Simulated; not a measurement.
# Cl6Y2, BLYP: a self-consistent calculation at fixed positions

Program: an electronic-structure code (development build), plane waves with its own PAW datasets. The cell is a slab in vacuum. It was generated, and needn't be a real material.

## Input

Lengths are in Å, energies in eV and positions fractional. Keys for the starting density, mixing and convergence are left out.

```yaml
crystal:
  lattice:
    - [6.765871, 0.0, 0.0]
    - [-2.45772, 7.189547, 0.0]
    - [0.0, 0.0, 16.415591]
  atoms:
    - { symbol: Cl, position: [0.215133, 0.45549, 0.195113] }
    - { symbol: Cl, position: [0.243821, 0.934107, 0.203846] }
    - { symbol: "Y", position: [0.957282, 0.614285, 0.248416] }
    - { symbol: "Y", position: [0.493447, 0.768586, 0.150345] }
    - { symbol: Cl, position: [0.749243, 0.079777, 0.092205] }
    - { symbol: Cl, position: [0.77516, 0.568582, 0.111099] }
    - { symbol: Cl, position: [0.367825, 0.750242, 0.000485] }
    - { symbol: Cl, position: [0.706529, 0.807477, 0.284867] }
kpoints:
  mp_grid: { grid: [3, 3, 1], shift: [0.0, 0.0, 0.0] }
magnetization:
  spin_polarized: false
scf:
  occupations: { method: methfessel_paxton, width: 0.0572 }
  lower_state_search: "off"
hamiltonian:
  pseudopotentials: { kind: paw }
  xc: blyp
basis:
  ecutwfc: 420
```

## Result

- Free energy: -14245.9346 eV per cell, -1780.7418 eV per atom (its zero depends on the PAW datasets)
- Energy extrapolated to zero smearing: -14245.9346 eV per cell
- Valence electrons: 64
- k-points at the start of the run: 5
- Spin: not polarised

Electrons near each atom are the smooth valence density's integral over a sphere (radii in Å: Cl 1.28, Y 1.40). The spheres may overlap, only waves up to 11 Å⁻¹ are summed, and the values aren't ionic charges.

| Atom | Electrons |
|---|---|
| Cl 1 | 6.25 |
| Cl 2 | 6.23 |
| Y 3 | 8.78 |
| Y 4 | 8.88 |
| Cl 5 | 6.18 |
| Cl 6 | 6.18 |
| Cl 7 | 6.17 |
| Cl 8 | 6.26 |

Long-wave Fourier components of the smooth valence density, as its integral over the cell times exp(-iG·r), in electrons:

| h k l | d, Å | Re | Im |
|---|---|---|---|
| 0 0 1 | 16.416 | 27.4 | -46.7 |
| 0 0 2 | 8.208 | -18.2 | -26.6 |
| 0 1 0 | 7.189 | -3.61 | 27.6 |
| 0 1 1 | 6.586 | 19.3 | 14.0 |
| 0 1 -1 | 6.586 | -19.4 | 5.56 |
| 1 0 0 | 6.402 | -3.81 | 3.34 |
| 1 0 1 | 5.965 | -3.86 | -1.61 |
| 1 0 -1 | 5.965 | -10.7 | 1.62 |
| 1 -1 0 | 5.804 | -8.53 | 9.05 |
| 0 0 3 | 5.472 | -12.0 | 6.24 |
| 1 -1 1 | 5.472 | -5.17 | 11.4 |
| 1 -1 -1 | 5.472 | -10.7 | 5.16 |
| 0 1 2 | 5.408 | 10.6 | -7.16 |
| 0 1 -2 | 5.408 | -0.66 | -9.67 |

This state isn't known to be the ground state.
